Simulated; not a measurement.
# Se4Cm2, PBE: a self-consistent calculation at fixed positions

Program: an electronic-structure code (development build), plane waves with its own PAW datasets. The cell is a known structure type with other elements put in, then strained and with its atoms displaced. It was generated, and needn't be a real material.

## Input

Lengths are in Å, energies in eV and positions fractional. Keys for the starting density, mixing and convergence are left out.

```yaml
crystal:
  lattice:
    - [4.111864, 8.6e-05, 4.7e-05]
    - [8.6e-05, 4.111784, -0.000174]
    - [9.6e-05, -0.000355, 8.389232]
  atoms:
    - { symbol: Se, position: [0.020326, 0.981922, 0.011925] }
    - { symbol: Se, position: [0.484339, 0.557647, 0.985057] }
    - { symbol: Se, position: [0.547546, 0.012931, 0.630315] }
    - { symbol: Se, position: [0.99609, 0.485309, 0.363672] }
    - { symbol: Cm, position: [0.432101, 0.938823, 0.265464] }
    - { symbol: Cm, position: [0.967538, 0.48569, 0.749858] }
kpoints:
  mp_grid: { grid: [5, 5, 2], shift: [0.0, 0.0, 0.5] }
magnetization:
  spin_polarized: true
scf:
  occupations: { method: fermi_dirac }
hamiltonian:
  pseudopotentials: { kind: paw }
  xc: pbe
basis:
  ecutwfc: 420
```

## Result

- Free energy: -54272.6957 eV per cell, -9045.4493 eV per atom (its zero depends on the PAW datasets)
- Energy extrapolated to zero smearing: -54272.6730 eV per cell
- Valence electrons: 100
- k-points at the start of the run: 25
- Spin: collinear
- Total spin moment of the cell: about 13.7 μB

Electrons near each atom are the smooth valence density's integral over a sphere (radii in Å: Se 1.40, Cm 1.40). The spheres may overlap, only waves up to 11 Å⁻¹ are summed, and the values aren't ionic charges. The spin moments are the program's own, from other spheres that don't overlap.

| Atom | Electrons | Spin moment, μB |
|---|---|---|
| Se 1 | 15.09 | -0.03 |
| Se 2 | 15.09 | -0.02 |
| Se 3 | 15.07 | -0.02 |
| Se 4 | 15.11 | -0.02 |
| Cm 5 | 15.41 | 6.53 |
| Cm 6 | 15.37 | 6.57 |

Long-wave Fourier components of the smooth valence density, as its integral over the cell times exp(-iG·r), in electrons:

| h k l | d, Å | Re | Im |
|---|---|---|---|
| 0 0 1 | 8.389 | 8.20 | -0.01 |
| 0 0 2 | 4.195 | -2.14 | 2.77 |
| 1 0 0 | 4.112 | 1.38 | -1.40 |
| 0 1 0 | 4.112 | -0.10 | 7.28 |
| 0 1 -1 | 3.692 | -5.58 | 12.4 |
| 1 0 1 | 3.692 | -8.57 | -3.30 |
| 1 0 -1 | 3.692 | 10.5 | -6.63 |
| 0 1 1 | 3.692 | 4.26 | 0.94 |
| 0 1 -2 | 2.936 | 3.38 | 25.6 |
| 1 0 2 | 2.936 | 2.05 | 15.0 |
| 1 0 -2 | 2.936 | -5.28 | -16.5 |
| 0 1 2 | 2.936 | 1.19 | -20.7 |
| 1 1 0 | 2.908 | -14.8 | -9.61 |
| 1 -1 0 | 2.907 | -19.6 | 3.78 |

This state isn't known to be the ground state. An open f shell has many self-consistent states, and a run often ends in a higher one.
